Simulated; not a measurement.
# P2Hg2S6, PBE: a self-consistent calculation at fixed positions

Program: an electronic-structure code (development build), plane waves with its own PAW datasets. The cell is a known structure type with other elements put in, then strained and with its atoms displaced. It was generated, and needn't be a real material.

## Input

Lengths are in Å, energies in eV and positions fractional. Keys for the starting density, mixing and convergence are left out.

```yaml
crystal:
  lattice:
    - [6.29985, 0.099454, 0.161918]
    - [3.063778, -5.196676, -0.090158]
    - [1.949472, -0.181804, -7.087065]
  atoms:
    - { symbol: P, position: [0.019179, 0.04344, 0.814806] }
    - { symbol: P, position: [0.953639, 0.970236, 0.116739] }
    - { symbol: Hg, position: [0.344487, 0.301474, 0.985294] }
    - { symbol: Hg, position: [0.695082, 0.611272, 0.036573] }
    - { symbol: S, position: [0.78276, 0.979412, 0.749618] }
    - { symbol: S, position: [0.261593, 0.97606, 0.249433] }
    - { symbol: S, position: [0.407729, 0.681605, 0.7345] }
    - { symbol: S, position: [0.945685, 0.684336, 0.257019] }
    - { symbol: S, position: [0.580977, 0.373406, 0.251493] }
    - { symbol: S, position: [0.093521, 0.342617, 0.711671] }
kpoints:
  mp_grid: { grid: [4, 4, 3], shift: [0.0, 0.0, 0.5] }
magnetization:
  spin_polarized: false
scf:
  occupations: { method: fermi_dirac }
  lower_state_search: "off"
hamiltonian:
  pseudopotentials: { kind: paw }
  xc: pbe
basis:
  ecutwfc: 420
```

## Result

- Free energy: -34548.6830 eV per cell, -3454.8683 eV per atom (its zero depends on the PAW datasets)
- Energy extrapolated to zero smearing: -34548.6813 eV per cell
- Valence electrons: 86
- k-points at the start of the run: 26
- Spin: not polarised

Electrons near each atom are the smooth valence density's integral over a sphere (radii in Å: P 1.39, Hg 1.40, S 1.32). The spheres may overlap, only waves up to 11 Å⁻¹ are summed, and the values aren't ionic charges.

| Atom | Electrons |
|---|---|
| P 1 | 5.42 |
| P 2 | 5.09 |
| Hg 3 | 18.45 |
| Hg 4 | 18.69 |
| S 5 | 5.54 |
| S 6 | 5.13 |
| S 7 | 5.11 |
| S 8 | 5.55 |
| S 9 | 5.32 |
| S 10 | 5.31 |

Long-wave Fourier components of the smooth valence density, as the integral over the cell of the density times exp(-iG·r), in electrons:

| h k l | d, Å | Re | Im |
|---|---|---|---|
| 0 0 1 | 7.124 | 38.3 | -1.62 |
| 1 0 0 | 5.390 | -7.58 | 1.03 |
| 0 1 0 | 5.237 | -11.9 | -2.89 |
| 1 1 0 | 5.175 | -8.15 | -1.80 |
| 1 1 1 | 4.752 | -14.3 | -1.14 |
| 1 0 1 | 4.732 | -6.18 | 4.65 |
| 0 1 1 | 4.349 | -7.46 | -1.03 |
| 0 1 -1 | 4.101 | -17.5 | -7.83 |
| 1 0 -1 | 3.966 | -15.9 | 0.59 |
| 1 1 -1 | 3.785 | -7.91 | -0.72 |
| 0 0 2 | 3.562 | 5.75 | -6.18 |
| 1 1 2 | 3.322 | -21.8 | 0.20 |
| 1 0 2 | 3.257 | -5.82 | 1.02 |
| 1 -1 0 | 3.095 | 27.4 | -9.41 |

This state isn't known to be the ground state.
